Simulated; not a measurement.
# ZnBr2, a composed functional: a self-consistent calculation at fixed positions

Program: an electronic-structure code (development build), plane waves with its own PAW datasets. The cell is a known structure type with other elements put in, at an estimated volume. It was generated, and needn't be a real material.

## Input

Lengths are in Å, energies in eV and positions fractional. Keys for the starting density, mixing and convergence are left out.

```yaml
crystal:
  lattice:
    - [3.867069, 0.0, 0.0]
    - [-1.933534, 3.348981, 0.0]
    - [-1.933534, 1.116327, 6.520942]
  atoms:
    - { symbol: Zn, position: [0.0, 0.0, 0.0] }
    - { symbol: Br, position: [0.25, 0.75, 0.75] }
    - { symbol: Br, position: [0.75, 0.25, 0.25] }
kpoints:
  mp_grid: { grid: [5, 5, 3], shift: [0.5, 0.5, 0.0] }
magnetization:
  spin_polarized: false
scf:
  occupations: { method: gaussian, width: 0.1883 }
  lower_state_search: "off"
hamiltonian:
  pseudopotentials: { kind: paw }
  xc: { exchange: r2scan, correlation: pbesol }
basis:
  ecutwfc: 500
```

## Result

- Free energy: -8931.5454 eV per cell, -2977.1818 eV per atom (its zero depends on the PAW datasets)
- Energy extrapolated to zero smearing: -8931.5454 eV per cell
- Valence electrons: 26
- k-points at the start of the run: 24
- Spin: not polarised

Electrons near each atom are the smooth valence density's integral over a sphere (radii in Å: Zn 1.40, Br 1.40). The spheres may overlap, only waves up to 11 Å⁻¹ are summed, and the values aren't ionic charges.

| Atom | Electrons |
|---|---|
| Zn 1 | 10.75 |
| Br 2 | 6.06 |
| Br 3 | 6.06 |

Long-wave Fourier components of the smooth valence density, as its integral over the cell times exp(-iG·r), in electrons:

| h k l | d, Å | Re | Im |
|---|---|---|---|
| 0 0 1 | 6.521 | 10.8 | 0.00 |
| 0 1 0 | 3.301 | 8.72 | 0.00 |
| 1 0 0 | 3.301 | 8.72 | 0.00 |
| 1 -1 -1 | 3.301 | 8.72 | 0.00 |
| 0 0 2 | 3.260 | 2.11 | 0.00 |
| 1 -1 0 | 3.168 | 2.27 | 0.00 |
| 0 1 1 | 3.168 | 2.27 | 0.00 |
| 1 0 -1 | 3.168 | 2.27 | 0.00 |
| 1 -1 -2 | 2.763 | 12.8 | 0.00 |
| 0 1 -1 | 2.763 | 12.8 | 0.00 |
| 1 0 1 | 2.763 | 12.8 | 0.00 |
| 1 0 -2 | 2.544 | 7.53 | 0.00 |
| 1 -1 1 | 2.544 | 7.53 | 0.00 |
| 0 1 2 | 2.544 | 7.53 | 0.00 |

This state isn't known to be the ground state.
